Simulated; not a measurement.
# WP, LDA with spin-orbit coupling: a self-consistent calculation at fixed positions

Program: an electronic-structure code (development build), plane waves with its own PAW datasets. The cell is a known structure type with other elements put in, then strained and with its atoms displaced. It was generated, and needn't be a real material.

## Input

Lengths are in Å, energies in eV and positions fractional. Keys for the starting density, mixing and convergence are left out.

```yaml
crystal:
  lattice:
    - [1.616215, 2.940577, 0.025705]
    - [-1.64122, 2.955013, 0.032003]
    - [-0.006141, 0.032489, 3.370047]
  atoms:
    - { symbol: W, position: [0.072766, 0.910185, 0.981122], spin: 1, spin_axis: [-0.00182, 0.00964, 0.99995] }
    - { symbol: P, position: [0.72117, 0.637408, 0.547782] }
kpoints:
  mp_grid: { grid: [6, 6, 5], shift: [0.0, 0.5, 0.0] }
magnetization:
  noncollinear: true
  spin_orbit: true
scf:
  occupations: { method: cold, width: 0.0655 }
hamiltonian:
  pseudopotentials: { kind: paw_fr }
  xc: lda
basis:
  ecutwfc: 420
```

## Result

- Free energy: -10879.6884 eV per cell, -5439.8442 eV per atom (its zero depends on the PAW datasets)
- Energy extrapolated to zero smearing: -10879.6886 eV per cell
- Valence electrons: 19
- k-points at the start of the run: 180
- Spin: spinor wavefunctions, with every site's spin moment under 0.01 μB

Electrons near each atom are the smooth valence density's integral over a sphere (radii in Å: W 1.40, P 1.39). The spheres may overlap, only waves up to 11 Å⁻¹ are summed, and the values aren't ionic charges.

| Atom | Electrons |
|---|---|
| W 1 | 12.52 |
| P 2 | 5.04 |

Long-wave Fourier components of the smooth valence density, as its integral over the cell times exp(-iG·r), in electrons:

| h k l | d, Å | Re | Im |
|---|---|---|---|
| 0 0 1 | 3.370 | 6.13 | 1.72 |
| 1 1 0 | 2.947 | 6.04 | -0.53 |
| 0 1 0 | 2.861 | 4.80 | 4.89 |
| 1 0 0 | 2.841 | 5.83 | -1.51 |
| 1 1 1 | 2.240 | 5.27 | 1.46 |
| 1 1 -1 | 2.197 | 4.85 | 0.50 |
| 0 1 1 | 2.195 | 3.80 | 2.38 |
| 1 0 1 | 2.179 | 4.24 | -2.08 |
| 0 1 -1 | 2.168 | 4.60 | 1.64 |
| 1 0 -1 | 2.165 | 4.05 | -2.96 |
| 1 2 0 | 1.689 | 2.02 | 1.60 |
| 0 0 2 | 1.685 | 2.39 | 0.60 |
| 2 1 0 | 1.676 | 2.30 | -0.82 |
| 1 -1 0 | 1.629 | 1.19 | -1.96 |

This state isn't known to be the ground state.
